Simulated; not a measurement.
# NiErH3, PBE: a self-consistent calculation at fixed positions

Program: an electronic-structure code (development build), plane waves with its own PAW datasets. The cell is a known structure type with other elements put in, at an estimated volume. It was generated, and needn't be a real material.

## Input

Lengths are in Å, energies in eV and positions fractional. Keys for the starting density, mixing and convergence are left out.

```yaml
crystal:
  lattice:
    - [3.53160308, 0.0, 0.0]
    - [0.0, 3.53160308, 0.0]
    - [0.0, 0.0, 3.53160308]
  atoms:
    - { symbol: Ni, position: [0.0, 0.0, 0.0], spin: 2.0 }
    - { symbol: Er, position: [0.5, 0.5, 0.5], spin: -3.0 }
    - { symbol: H, position: [0.5, 0.0, 0.0] }
    - { symbol: H, position: [0.0, 0.5, 0.0] }
    - { symbol: H, position: [0.0, 0.0, 0.5] }
kpoints:
  mp_grid: { grid: [5, 5, 5], shift: [0.0, 0.0, 0.0] }
magnetization:
  spin_polarized: true
scf:
  occupations: { method: fermi_dirac, width: 0.0519 }
hamiltonian:
  pseudopotentials: { kind: paw }
  xc: pbe
basis:
  ecutwfc: 420
```

## Result

- Free energy: -17976.9147 eV per cell, -3595.3829 eV per atom (its zero depends on the PAW datasets)
- Energy extrapolated to zero smearing: -17976.8795 eV per cell
- Valence electrons: 43
- k-points at the start of the run: 63 (the crystal's symmetry wasn't imposed)
- Spin: collinear
- Total spin moment of the cell: about -2.6 μB

Electrons near each atom are the smooth valence density's integral over a sphere (radii in Å: Ni 1.38, Er 1.40, H 0.66). The spheres may overlap, only waves up to 11 Å⁻¹ are summed, and the values aren't ionic charges. The spin moments are the program's own, from other spheres that don't overlap.

| Atom | Electrons | Spin moment, μB |
|---|---|---|
| Ni 1 | 18.08 | -0.07 |
| Er 2 | 20.05 | -2.47 |
| H 3 | 0.68 | 0.00 |
| H 4 | 0.68 | 0.00 |
| H 5 | 0.68 | 0.00 |

Long-wave Fourier components of the smooth valence density, as its integral over the cell times exp(-iG·r), in electrons:

| h k l | d, Å | Re | Im |
|---|---|---|---|
| 0 0 1 | 3.532 | -0.55 | 0.00 |
| 0 1 0 | 3.532 | -0.55 | 0.00 |
| 1 0 0 | 3.532 | -0.55 | 0.00 |
| 0 1 1 | 2.497 | 24.4 | 0.00 |
| 0 1 -1 | 2.497 | 24.4 | 0.00 |
| 1 0 1 | 2.497 | 24.4 | 0.00 |
| 1 0 -1 | 2.497 | 24.4 | 0.00 |
| 1 1 0 | 2.497 | 24.4 | 0.00 |
| 1 -1 0 | 2.497 | 24.4 | 0.00 |
| 1 1 1 | 2.039 | -1.21 | 0.00 |
| 1 1 -1 | 2.039 | -1.21 | 0.00 |
| 1 -1 1 | 2.039 | -1.21 | 0.00 |
| 1 -1 -1 | 2.039 | -1.21 | 0.00 |
| 0 0 2 | 1.766 | 19.1 | 0.00 |

This state isn't known to be the ground state. An open f shell has many self-consistent states, and a run often ends in a higher one.
